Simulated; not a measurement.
# GaNSc3, PBE: a self-consistent calculation at fixed positions

Program: an electronic-structure code (development build), plane waves with its own PAW datasets. The cell is a known structure type with other elements put in, then strained and with its atoms displaced. It was generated, and needn't be a real material.

## Input

Lengths are in Å, energies in eV and positions fractional. Keys for the starting density, mixing and convergence are left out.

```yaml
crystal:
  lattice:
    - [4.235545, -0.015478, 0.002711]
    - [-0.015478, 4.142133, 0.008476]
    - [0.002711, 0.008476, 4.242302]
  atoms:
    - { symbol: Ga, position: [0.992038, 0.972244, 0.997541] }
    - { symbol: "N", position: [0.48489, 0.497445, 0.559443] }
    - { symbol: Sc, position: [0.529626, 0.510327, 0.022043] }
    - { symbol: Sc, position: [0.959017, 0.512548, 0.448614] }
    - { symbol: Sc, position: [0.51297, 0.020238, 0.491474] }
kpoints:
  mp_grid: { grid: [4, 4, 4], shift: [0.5, 0.5, 0.5] }
magnetization:
  spin_polarized: false
scf:
  occupations: { method: fermi_dirac }
  lower_state_search: "off"
hamiltonian:
  pseudopotentials: { kind: paw }
  xc: pbe
basis:
  ecutwfc: 420
```

## Result

- Free energy: -10578.4694 eV per cell, -2115.6939 eV per atom (its zero depends on the PAW datasets)
- Energy extrapolated to zero smearing: -10578.4322 eV per cell
- Valence electrons: 51
- k-points at the start of the run: 32
- Spin: not polarised

Electrons near each atom are the smooth valence density's integral over a sphere (radii in Å: Ga 1.40, N 1.02, Sc 1.40). The spheres may overlap, only waves up to 11 Å⁻¹ are summed, and the values aren't ionic charges.

| Atom | Electrons |
|---|---|
| Ga 1 | 12.30 |
| N 2 | 5.12 |
| Sc 3 | 10.12 |
| Sc 4 | 10.04 |
| Sc 5 | 10.08 |

Long-wave Fourier components of the smooth valence density, as its integral over the cell times exp(-iG·r), in electrons:

| h k l | d, Å | Re | Im |
|---|---|---|---|
| 0 0 1 | 4.242 | -0.92 | -2.45 |
| 1 0 0 | 4.236 | -1.66 | 4.40 |
| 0 1 0 | 4.142 | -1.69 | 1.92 |
| 1 0 1 | 2.999 | 7.52 | -2.02 |
| 1 0 -1 | 2.995 | 5.81 | 1.76 |
| 1 -1 0 | 2.972 | 6.49 | -4.01 |
| 0 1 1 | 2.970 | 5.81 | 3.74 |
| 0 1 -1 | 2.958 | 5.44 | 1.01 |
| 1 1 0 | 2.950 | 6.00 | 1.03 |
| 1 -1 -1 | 2.437 | 21.0 | -2.22 |
| 1 -1 1 | 2.432 | 19.5 | 2.35 |
| 1 1 1 | 2.426 | 19.4 | 2.37 |
| 1 1 -1 | 2.418 | 20.5 | -2.32 |
| 0 0 2 | 2.121 | 21.2 | 0.53 |

This state isn't known to be the ground state.
